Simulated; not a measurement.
# Sn2Nb2Au2Pt, r2SCAN: a self-consistent calculation at fixed positions

Program: an electronic-structure code (development build), plane waves with its own PAW datasets. The cell is a crystal's, with a point defect. It was generated, and needn't be a real material.

## Input

Lengths are in Å, energies in eV and positions fractional. Keys for the starting density, mixing and convergence are left out.

```yaml
crystal:
  lattice:
    - [-6.53435, 3.089945, 3.346786]
    - [3.251767, 0.0052, 3.31077]
    - [3.391082, 3.471874, -0.134115]
  atoms:
    - { symbol: Sn, position: [0.166023, 0.360868, 0.430249] }
    - { symbol: Sn, position: [0.609098, 0.860813, 0.8476] }
    - { symbol: Nb, position: [0.006743, 0.029349, 0.986024] }
    - { symbol: Nb, position: [0.48177, 0.434901, 0.578526] }
    - { symbol: Au, position: [0.270375, 0.768434, 0.796126] }
    - { symbol: Au, position: [0.764641, 0.227673, 0.260505] }
    - { symbol: Pt, position: [0.881859, 0.696848, 0.583033] }
kpoints:
  mp_grid: { grid: [3, 5, 4], shift: [0.5, 0.5, 0.5] }
magnetization:
  spin_polarized: false
scf:
  occupations: { method: fermi_dirac }
  lower_state_search: "off"
hamiltonian:
  pseudopotentials: { kind: paw }
  xc: r2scan
basis:
  ecutwfc: 500
```

## Result

- Free energy: -60064.8208 eV per cell, -8580.6887 eV per atom (its zero depends on the PAW datasets)
- Energy extrapolated to zero smearing: -60064.7226 eV per cell
- Valence electrons: 110
- k-points at the start of the run: 30
- Spin: not polarised

Electrons near each atom are the smooth valence density's integral over a sphere (radii in Å: Sn 1.40, Nb 1.40, Au 1.40, Pt 1.40). The spheres may overlap, only waves up to 11 Å⁻¹ are summed, and the values aren't ionic charges.

| Atom | Electrons |
|---|---|
| Sn 1 | 12.61 |
| Sn 2 | 12.50 |
| Nb 3 | 11.04 |
| Nb 4 | 11.42 |
| Au 5 | 17.96 |
| Au 6 | 17.90 |
| Pt 7 | 17.01 |

Long-wave Fourier components of the smooth valence density, as its integral over the cell times exp(-iG·r), in electrons:

| h k l | d, Å | Re | Im |
|---|---|---|---|
| 1 0 0 | 7.489 | 8.16 | 6.53 |
| 0 0 1 | 4.189 | -11.1 | 15.5 |
| 0 1 0 | 4.045 | -0.22 | 7.63 |
| 1 0 -1 | 4.034 | -16.9 | 9.22 |
| 1 -1 -1 | 3.999 | -15.9 | 5.14 |
| 0 1 1 | 3.827 | -12.4 | 8.92 |
| 1 -1 0 | 3.815 | -2.78 | 9.01 |
| 2 0 0 | 3.744 | -12.3 | 2.42 |
| 1 0 1 | 3.367 | 11.3 | -9.65 |
| 1 1 0 | 3.349 | 10.9 | 5.21 |
| 2 -1 -1 | 3.289 | 10.1 | 2.72 |
| 2 0 -1 | 3.138 | 5.61 | -17.5 |
| 1 1 1 | 3.019 | 16.1 | -17.4 |
| 2 -1 0 | 2.988 | 10.8 | -6.90 |

This state isn't known to be the ground state.
